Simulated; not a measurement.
# Pd3Eu, r2SCAN +U: a self-consistent calculation at fixed positions

Program: an electronic-structure code (development build), plane waves with its own PAW datasets. The cell is a known structure type with other elements put in, at an estimated volume. It was generated, and needn't be a real material.

## Input

Lengths are in Å, energies in eV and positions fractional. Keys for the starting density, mixing and convergence are left out.

```yaml
crystal:
  lattice:
    - [4.1698986, 0.0, 0.0]
    - [0.0, 4.1698986, 0.0]
    - [0.0, 0.0, 4.1698986]
  atoms:
    - { symbol: Pd, position: [0.0, 0.5, 0.5], spin: 1.0 }
    - { symbol: Pd, position: [0.5, 0.0, 0.5], spin: -1.0 }
    - { symbol: Pd, position: [0.5, 0.5, 0.0], spin: 1.0 }
    - { symbol: Eu, position: [0.0, 0.0, 0.0], spin: -7.0 }
kpoints:
  mp_grid: { grid: [4, 4, 4], shift: [0.5, 0.5, 0.5] }
magnetization:
  spin_polarized: true
scf:
  occupations: { method: fermi_dirac }
hamiltonian:
  pseudopotentials: { kind: paw }
  xc: r2scan
  hubbard:
    projectors: all-electron-ortho-atomic
    sites: [{ species: Eu, l: f, u_eff: 4.48 }]
basis:
  ecutwfc: 500
```

## Result

- Free energy: -29739.0593 eV per cell, -7434.7648 eV per atom (its zero depends on the PAW datasets)
- Energy extrapolated to zero smearing: -29738.9825 eV per cell
- Valence electrons: 71
- k-points at the start of the run: 6
- Spin: collinear
- Total spin moment of the cell: about -6.8 μB

Electrons near each atom are the smooth valence density's integral over a sphere (radii in Å: Pd 1.40, Eu 1.40). The spheres may overlap, only waves up to 11 Å⁻¹ are summed, and the values aren't ionic charges. The spin moments are the program's own, from other spheres that don't overlap.

| Atom | Electrons | Spin moment, μB |
|---|---|---|
| Pd 1 | 17.31 | 0.02 |
| Pd 2 | 17.31 | 0.00 |
| Pd 3 | 17.31 | 0.02 |
| Eu 4 | 14.93 | -6.57 |

Eigenvalues of the Hubbard occupation matrices (spin up; spin down):

- Eu 4 4f: 0.00 0.00 0.00 0.00 0.00 0.00 0.00; 0.54 1.00 1.00 1.00 1.00 1.00 1.00

Long-wave Fourier components of the smooth valence density, as its integral over the cell times exp(-iG·r), in electrons:

| h k l | d, Å | Re | Im |
|---|---|---|---|
| 0 0 1 | 4.170 | -2.06 | 0.00 |
| 0 1 0 | 4.170 | -2.06 | 0.00 |
| 1 0 0 | 4.170 | -2.06 | 0.00 |
| 0 1 1 | 2.949 | -2.00 | 0.00 |
| 0 1 -1 | 2.949 | -2.00 | 0.00 |
| 1 0 1 | 2.949 | -2.00 | 0.00 |
| 1 0 -1 | 2.949 | -2.00 | 0.00 |
| 1 1 0 | 2.949 | -2.00 | 0.00 |
| 1 -1 0 | 2.949 | -2.00 | 0.00 |
| 1 1 1 | 2.408 | 36.1 | 0.00 |
| 1 1 -1 | 2.408 | 36.1 | 0.00 |
| 1 -1 1 | 2.408 | 36.1 | 0.00 |
| 1 -1 -1 | 2.408 | 36.1 | 0.00 |
| 0 0 2 | 2.085 | 30.0 | 0.00 |

A later search on this cell and these settings reached a lower state, so the state above isn't the ground state.
